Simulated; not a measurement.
# Pd4Sb2B2, PBE: a self-consistent calculation at fixed positions

Program: an electronic-structure code (development build), plane waves with its own PAW datasets. The cell is a known structure type with other elements put in, then strained and with its atoms displaced. It was generated, and needn't be a real material.

## Input

Lengths are in Å, energies in eV and positions fractional. Keys for the starting density, mixing and convergence are left out.

```yaml
crystal:
  lattice:
    - [3.217497, 3.900384, 0.09939]
    - [3.249011, -3.926429, -0.071179]
    - [-1.596028, -0.097728, -4.811883]
  atoms:
    - { symbol: Pd, position: [0.962791, 0.953215, 0.468763] }
    - { symbol: Pd, position: [0.557629, 0.557493, 0.471582] }
    - { symbol: Pd, position: [0.174446, 0.655547, 0.130709] }
    - { symbol: Pd, position: [0.663321, 0.172584, 0.109585] }
    - { symbol: Sb, position: [0.129715, 0.128093, 0.006187] }
    - { symbol: Sb, position: [0.638057, 0.648167, 0.022025] }
    - { symbol: B, position: [0.514329, 0.049962, 0.576456] }
    - { symbol: B, position: [0.062163, 0.497578, 0.576681] }
kpoints:
  mp_grid: { grid: [4, 4, 4], shift: [0.5, 0.0, 0.5] }
magnetization:
  spin_polarized: false
scf:
  occupations: { method: fermi_dirac }
  lower_state_search: "off"
hamiltonian:
  pseudopotentials: { kind: paw }
  xc: pbe
basis:
  ecutwfc: 420
```

## Result

- Free energy: -41167.1263 eV per cell, -5145.8908 eV per atom (its zero depends on the PAW datasets)
- Energy extrapolated to zero smearing: -41167.0742 eV per cell
- Valence electrons: 108
- k-points at the start of the run: 32
- Spin: not polarised

Electrons near each atom are the smooth valence density's integral over a sphere (radii in Å: Pd 1.40, Sb 1.40, B 1.15). The spheres may overlap, only waves up to 11 Å⁻¹ are summed, and the values aren't ionic charges.

| Atom | Electrons |
|---|---|
| Pd 1 | 17.57 |
| Pd 2 | 17.58 |
| Pd 3 | 17.70 |
| Pd 4 | 17.67 |
| Sb 5 | 13.32 |
| Sb 6 | 13.51 |
| B 7 | 2.18 |
| B 8 | 2.18 |

Long-wave Fourier components of the smooth valence density, as its integral over the cell times exp(-iG·r), in electrons:

| h k l | d, Å | Re | Im |
|---|---|---|---|
| 0 1 0 | 4.875 | -0.03 | 9.13 |
| 0 0 1 | 4.801 | 12.0 | -26.1 |
| 1 0 0 | 4.774 | -0.05 | 8.06 |
| 1 0 -1 | 3.977 | -2.19 | -6.68 |
| 1 -1 0 | 3.910 | 17.9 | 0.87 |
| 0 1 -1 | 3.890 | -2.79 | -10.8 |
| 1 -1 -1 | 3.099 | -20.9 | -7.59 |
| 0 1 1 | 3.088 | 3.43 | -6.30 |
| 1 1 -1 | 3.064 | -22.3 | 10.7 |
| 1 1 0 | 3.064 | 26.0 | 1.89 |
| 1 0 1 | 2.998 | -0.10 | -5.29 |
| 1 -1 1 | 2.970 | -19.5 | 10.1 |
| 0 2 0 | 2.437 | 5.13 | -32.5 |
| 1 0 -2 | 2.430 | 0.95 | 5.44 |

This state isn't known to be the ground state.
